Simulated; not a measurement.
# Rb2TiNaF6, PBE: a self-consistent calculation at fixed positions

Program: an electronic-structure code (development build), plane waves with its own PAW datasets. The cell is a known structure type with other elements put in, at an estimated volume. It was generated, and needn't be a real material.

## Input

Lengths are in Å, energies in eV and positions fractional. Keys for the starting density, mixing and convergence are left out.

```yaml
crystal:
  lattice:
    - [0.0, 4.291613, 4.291613]
    - [4.291613, 0.0, 4.291613]
    - [4.291613, 4.291613, 0.0]
  atoms:
    - { symbol: Rb, position: [0.25, 0.25, 0.25] }
    - { symbol: Rb, position: [0.75, 0.75, 0.75] }
    - { symbol: Ti, position: [0.0, 0.0, 0.0] }
    - { symbol: Na, position: [0.5, 0.5, 0.5] }
    - { symbol: F, position: [0.765, 0.235, 0.235] }
    - { symbol: F, position: [0.235, 0.765, 0.235] }
    - { symbol: F, position: [0.235, 0.765, 0.765] }
    - { symbol: F, position: [0.765, 0.235, 0.765] }
    - { symbol: F, position: [0.235, 0.235, 0.765] }
    - { symbol: F, position: [0.765, 0.765, 0.235] }
kpoints:
  mp_grid: { grid: [4, 4, 4], shift: [0.0, 0.0, 0.0] }
magnetization:
  spin_polarized: false
scf:
  occupations: { method: fermi_dirac, width: 0.0208 }
  lower_state_search: "off"
hamiltonian:
  pseudopotentials: { kind: paw }
  xc: pbe
basis:
  ecutwfc: 420
```

## Result

- Free energy: -15384.5370 eV per cell, -1538.4537 eV per atom (its zero depends on the PAW datasets)
- Energy extrapolated to zero smearing: -15384.5139 eV per cell
- Valence electrons: 81
- k-points at the start of the run: 8
- Spin: not polarised

Electrons near each atom are the smooth valence density's integral over a sphere (radii in Å: Rb 1.40, Ti 1.40, Na 1.40, F 0.96). The spheres may overlap, only waves up to 11 Å⁻¹ are summed, and the values aren't ionic charges.

| Atom | Electrons |
|---|---|
| Rb 1 | 7.46 |
| Rb 2 | 7.46 |
| Ti 3 | 11.35 |
| Na 4 | 8.45 |
| F 5 | 6.71 |
| F 6 | 6.71 |
| F 7 | 6.71 |
| F 8 | 6.71 |
| F 9 | 6.71 |
| F 10 | 6.71 |

Long-wave Fourier components of the smooth valence density, as its integral over the cell times exp(-iG·r), in electrons:

| h k l | d, Å | Re | Im |
|---|---|---|---|
| 0 0 1 | 4.955 | 5.37 | 0.00 |
| 0 1 0 | 4.955 | 5.37 | 0.00 |
| 1 0 0 | 4.955 | 5.37 | 0.00 |
| 1 1 1 | 4.955 | 5.37 | 0.00 |
| 0 1 1 | 4.292 | 17.5 | 0.00 |
| 1 0 1 | 4.292 | 17.5 | 0.00 |
| 1 1 0 | 4.292 | 17.5 | 0.00 |
| 1 2 1 | 3.035 | 11.7 | 0.00 |
| 2 1 1 | 3.035 | 11.7 | 0.00 |
| 0 1 -1 | 3.035 | 11.7 | 0.00 |
| 1 0 -1 | 3.035 | 11.7 | 0.00 |
| 1 1 2 | 3.035 | 11.7 | 0.00 |
| 1 -1 0 | 3.035 | 11.7 | 0.00 |
| 0 1 2 | 2.588 | -0.77 | 0.00 |

This state isn't known to be the ground state.
